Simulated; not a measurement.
# Co2BeS4, r2SCAN: a self-consistent calculation at fixed positions

Program: an electronic-structure code (development build), plane waves with its own PAW datasets. The cell is a known structure type with other elements put in, at an estimated volume. It was generated, and needn't be a real material.

## Input

Lengths are in Å, energies in eV and positions fractional. Keys for the starting density, mixing and convergence are left out.

```yaml
crystal:
  lattice:
    - [0.0, 5.13554971, 0.0]
    - [5.13554971, 0.0, 0.0]
    - [2.56777486, 2.56777486, -4.800541]
  atoms:
    - { symbol: Co, position: [0.5, 0.5, 0.0] }
    - { symbol: Be, position: [0.0, 0.0, 0.0] }
    - { symbol: Co, position: [0.75, 0.25, 0.5] }
    - { symbol: S, position: [0.397, 0.417, 0.726] }
    - { symbol: S, position: [0.583, 0.123, 0.274] }
    - { symbol: S, position: [0.877, 0.857, 0.726] }
    - { symbol: S, position: [0.143, 0.603, 0.274] }
kpoints:
  mp_grid: { grid: [4, 4, 4], shift: [0.0, 0.0, 0.5] }
magnetization:
  spin_polarized: false
scf:
  occupations: { method: fermi_dirac }
  lower_state_search: "off"
hamiltonian:
  pseudopotentials: { kind: paw }
  xc: r2scan
basis:
  ecutwfc: 500
```

## Result

- Free energy: -13981.3374 eV per cell, -1997.3339 eV per atom (its zero depends on the PAW datasets)
- Energy extrapolated to zero smearing: -13981.2357 eV per cell
- Valence electrons: 60
- k-points at the start of the run: 12
- Spin: not polarised

Electrons near each atom are the smooth valence density's integral over a sphere (radii in Å: Co 1.39, Be 1.31, S 1.32). The spheres may overlap, only waves up to 11 Å⁻¹ are summed, and the values aren't ionic charges.

| Atom | Electrons |
|---|---|
| Co 1 | 17.27 |
| Be 2 | 1.48 |
| Co 3 | 17.02 |
| S 4 | 5.41 |
| S 5 | 5.41 |
| S 6 | 5.41 |
| S 7 | 5.41 |

Long-wave Fourier components of the smooth valence density, as its integral over the cell times exp(-iG·r), in electrons:

| h k l | d, Å | Re | Im |
|---|---|---|---|
| 0 0 1 | 4.801 | -1.50 | 0.00 |
| 0 1 0 | 4.528 | -15.0 | -13.8 |
| 0 1 1 | 4.528 | -15.0 | 13.8 |
| 1 0 0 | 4.528 | -15.0 | 13.8 |
| 1 0 1 | 4.528 | -15.0 | -13.8 |
| 1 1 1 | 3.631 | 0.79 | 0.00 |
| 1 -1 0 | 3.631 | 0.79 | 0.00 |
| 1 1 0 | 2.896 | 25.0 | 9.44 |
| 1 1 2 | 2.896 | 25.0 | -9.44 |
| 1 -1 1 | 2.896 | 25.0 | 9.44 |
| 1 -1 -1 | 2.896 | 25.0 | -9.44 |
| 0 1 2 | 2.716 | -10.7 | -12.1 |
| 0 1 -1 | 2.716 | -10.7 | 12.1 |
| 1 0 2 | 2.716 | -10.7 | 12.1 |

This state isn't known to be the ground state.
